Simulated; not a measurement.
# CsHgBr3, r2SCAN: a self-consistent calculation at fixed positions

Program: an electronic-structure code (development build), plane waves with its own PAW datasets. The cell is strained, with displaced atoms. It was generated, and needn't be a real material.

## Input

Lengths are in Å, energies in eV and positions fractional. Keys for the starting density, mixing and convergence are left out.

```yaml
crystal:
  lattice:
    - [5.842057, -0.087743, -0.085979]
    - [-0.087743, 5.834485, 0.084474]
    - [-0.085979, 0.084474, 5.79107]
  atoms:
    - { symbol: Cs, position: [0.946069, 0.997104, 0.995586] }
    - { symbol: Hg, position: [0.564995, 0.543602, 0.47132] }
    - { symbol: Br, position: [0.018982, 0.499508, 0.523748] }
    - { symbol: Br, position: [0.446121, 0.998874, 0.508578] }
    - { symbol: Br, position: [0.537551, 0.516146, 0.020199] }
kpoints:
  mp_grid: { grid: [3, 3, 3], shift: [0.0, 0.0, 0.5] }
magnetization:
  spin_polarized: false
scf:
  occupations: { method: fermi_dirac, width: 0.1376 }
  lower_state_search: "off"
hamiltonian:
  pseudopotentials: { kind: paw }
  xc: r2scan
basis:
  ecutwfc: 500
```

## Result

- Free energy: -27897.8822 eV per cell, -5579.5764 eV per atom (its zero depends on the PAW datasets)
- Energy extrapolated to zero smearing: -27897.8702 eV per cell
- Valence electrons: 50
- k-points at the start of the run: 14
- Spin: not polarised

Electrons near each atom are the smooth valence density's integral over a sphere (radii in Å: Cs 1.40, Hg 1.40, Br 1.40). The spheres may overlap, only waves up to 11 Å⁻¹ are summed, and the values aren't ionic charges.

| Atom | Electrons |
|---|---|
| Cs 1 | 6.66 |
| Hg 2 | 18.39 |
| Br 3 | 6.04 |
| Br 4 | 6.03 |
| Br 5 | 6.07 |

Long-wave Fourier components of the smooth valence density, as its integral over the cell times exp(-iG·r), in electrons:

| h k l | d, Å | Re | Im |
|---|---|---|---|
| 1 0 0 | 5.838 | -15.0 | 7.77 |
| 0 1 0 | 5.831 | -15.8 | 5.39 |
| 0 0 1 | 5.787 | -16.2 | -2.50 |
| 1 -1 0 | 4.188 | 15.4 | -2.05 |
| 1 0 -1 | 4.171 | 12.5 | -4.99 |
| 0 1 1 | 4.167 | 15.6 | -0.61 |
| 1 1 0 | 4.066 | 11.8 | -10.4 |
| 1 0 1 | 4.052 | 14.9 | 2.21 |
| 0 1 -1 | 4.050 | 13.8 | -6.42 |
| 1 -1 -1 | 3.461 | 1.16 | 6.85 |
| 1 -1 1 | 3.328 | -0.17 | -0.27 |
| 1 1 -1 | 3.328 | 4.53 | 12.2 |
| 1 1 1 | 3.327 | 1.13 | 6.41 |
| 2 0 0 | 2.919 | 17.7 | -7.35 |

This state isn't known to be the ground state.
